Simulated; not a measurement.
# Se8Bi16O16, a composed functional: a self-consistent calculation at fixed positions

Program: an electronic-structure code (development build), plane waves with its own PAW datasets. The cell is a slab in vacuum. It was generated, and needn't be a real material.

## Input

Lengths are in Å, energies in eV and positions fractional. Keys for the starting density, mixing and convergence are left out.

```yaml
crystal:
  lattice:
    - [7.12684, 0.0, 0.0]
    - [1.205808, 3.692064, 0.0]
    - [0.0, 0.0, 42.310191]
  atoms:
    - { symbol: Se, position: [0.024437, 0.979962, 0.015392] }
    - { symbol: Se, position: [0.214804, 0.91248, 0.10658] }
    - { symbol: Se, position: [0.397425, 0.835386, 0.19551] }
    - { symbol: Se, position: [0.571073, 0.769784, 0.285559] }
    - { symbol: Se, position: [0.758952, 0.735445, 0.37526] }
    - { symbol: Se, position: [0.946676, 0.653093, 0.467063] }
    - { symbol: Se, position: [0.124423, 0.595018, 0.557437] }
    - { symbol: Se, position: [0.305784, 0.511451, 0.646792] }
    - { symbol: Bi, position: [0.87114, 0.578429, 0.074219] }
    - { symbol: Bi, position: [0.033912, 0.553613, 0.163841] }
    - { symbol: Bi, position: [0.230183, 0.471077, 0.25369] }
    - { symbol: Bi, position: [0.411256, 0.370099, 0.345009] }
    - { symbol: Bi, position: [0.589651, 0.302476, 0.436173] }
    - { symbol: Bi, position: [0.765785, 0.269313, 0.524961] }
    - { symbol: Bi, position: [0.947765, 0.219804, 0.615605] }
    - { symbol: Bi, position: [0.144735, 0.125275, 0.706637] }
    - { symbol: Bi, position: [0.381832, 0.326956, 0.048465] }
    - { symbol: Bi, position: [0.568167, 0.245396, 0.138292] }
    - { symbol: Bi, position: [0.751127, 0.183561, 0.228339] }
    - { symbol: Bi, position: [0.942963, 0.096461, 0.317482] }
    - { symbol: Bi, position: [0.11555, 0.028912, 0.408551] }
    - { symbol: Bi, position: [0.307525, 0.964085, 0.499358] }
    - { symbol: Bi, position: [0.493496, 0.92545, 0.590102] }
    - { symbol: Bi, position: [0.677262, 0.847682, 0.6791] }
    - { symbol: O, position: [0.126922, 0.942539, 0.060448] }
    - { symbol: O, position: [0.294514, 0.89637, 0.150084] }
    - { symbol: O, position: [0.488677, 0.81916, 0.241118] }
    - { symbol: O, position: [0.668278, 0.762412, 0.332038] }
    - { symbol: O, position: [0.839325, 0.70743, 0.421167] }
    - { symbol: O, position: [0.043236, 0.600088, 0.512225] }
    - { symbol: O, position: [0.231262, 0.527009, 0.602808] }
    - { symbol: O, position: [0.395773, 0.488759, 0.69153] }
    - { symbol: O, position: [0.029433, 0.477226, 0.015727] }
    - { symbol: O, position: [0.214331, 0.411871, 0.10621] }
    - { symbol: O, position: [0.388051, 0.359997, 0.195971] }
    - { symbol: O, position: [0.577087, 0.282247, 0.285996] }
    - { symbol: O, position: [0.761928, 0.242532, 0.377423] }
    - { symbol: O, position: [0.952329, 0.149612, 0.466492] }
    - { symbol: O, position: [0.118151, 0.072434, 0.554527] }
    - { symbol: O, position: [0.329462, 0.99773, 0.647923] }
kpoints:
  mp_grid: { grid: [3, 5, 1], shift: [0.5, 0.0, 0.0] }
magnetization:
  spin_polarized: false
scf:
  occupations: { method: fermi_dirac }
  lower_state_search: "off"
hamiltonian:
  pseudopotentials: { kind: paw }
  xc: { exchange: slater, correlation: lda }
basis:
  ecutwfc: 420
```

## Result

- Free energy: -245280.4641 eV per cell, -6132.0116 eV per atom (its zero depends on the PAW datasets)
- Energy extrapolated to zero smearing: -245280.1085 eV per cell
- Valence electrons: 464
- k-points at the start of the run: 8
- Spin: not polarised

Electrons near each atom are the smooth valence density's integral over a sphere (radii in Å: Se 1.40, Bi 1.40, O 0.95). The spheres may overlap, only waves up to 11 Å⁻¹ are summed, and the values aren't ionic charges.

| Atom | Electrons |
|---|---|
| Se 1 | 15.20 |
| Se 2 | 15.59 |
| Se 3 | 15.47 |
| Se 4 | 15.51 |
| Se 5 | 15.57 |
| Se 6 | 15.42 |
| Se 7 | 15.50 |
| Se 8 | 15.58 |
| Bi 9 | 12.58 |
| Bi 10 | 12.59 |
| Bi 11 | 12.59 |
| Bi 12 | 12.59 |
| Bi 13 | 12.59 |
| Bi 14 | 12.59 |
| Bi 15 | 12.59 |
| Bi 16 | 12.58 |
| Bi 17 | 12.57 |
| Bi 18 | 12.60 |
| Bi 19 | 12.60 |
| Bi 20 | 12.59 |
| Bi 21 | 12.57 |
| Bi 22 | 12.58 |
| Bi 23 | 12.59 |
| Bi 24 | 12.57 |
| O 25 | 5.59 |
| O 26 | 5.63 |
| O 27 | 5.63 |
| O 28 | 5.62 |
| O 29 | 5.60 |
| O 30 | 5.61 |
| O 31 | 5.63 |
| O 32 | 5.48 |
| O 33 | 5.61 |
| O 34 | 5.66 |
| O 35 | 5.67 |
| O 36 | 5.66 |
| O 37 | 5.65 |
| O 38 | 5.65 |
| O 39 | 5.66 |
| O 40 | 5.64 |

Long-wave Fourier components of the smooth valence density, as its integral over the cell times exp(-iG·r), in electrons:

| h k l | d, Å | Re | Im |
|---|---|---|---|
| 0 0 1 | 42.310 | -99.2 | -121 |
| 0 0 2 | 21.155 | 19.0 | -99.2 |
| 0 0 3 | 14.103 | 28.7 | -15.5 |
| 0 0 4 | 10.578 | -16.1 | -6.25 |
| 0 0 5 | 8.462 | -11.5 | -35.8 |
| 0 0 6 | 7.052 | 17.0 | -22.2 |
| 1 0 0 | 6.775 | 16.2 | -38.0 |
| 1 0 1 | 6.689 | 18.0 | -4.68 |
| 1 0 -1 | 6.689 | -24.7 | -47.1 |
| 1 0 2 | 6.452 | -4.18 | -4.90 |
| 1 0 -2 | 6.452 | 152 | -5.10 |
| 1 0 3 | 6.107 | 0.83 | -22.5 |
| 1 0 -3 | 6.107 | -18.2 | 48.3 |
| 0 0 7 | 6.044 | 3.59 | -0.27 |

This state isn't known to be the ground state.
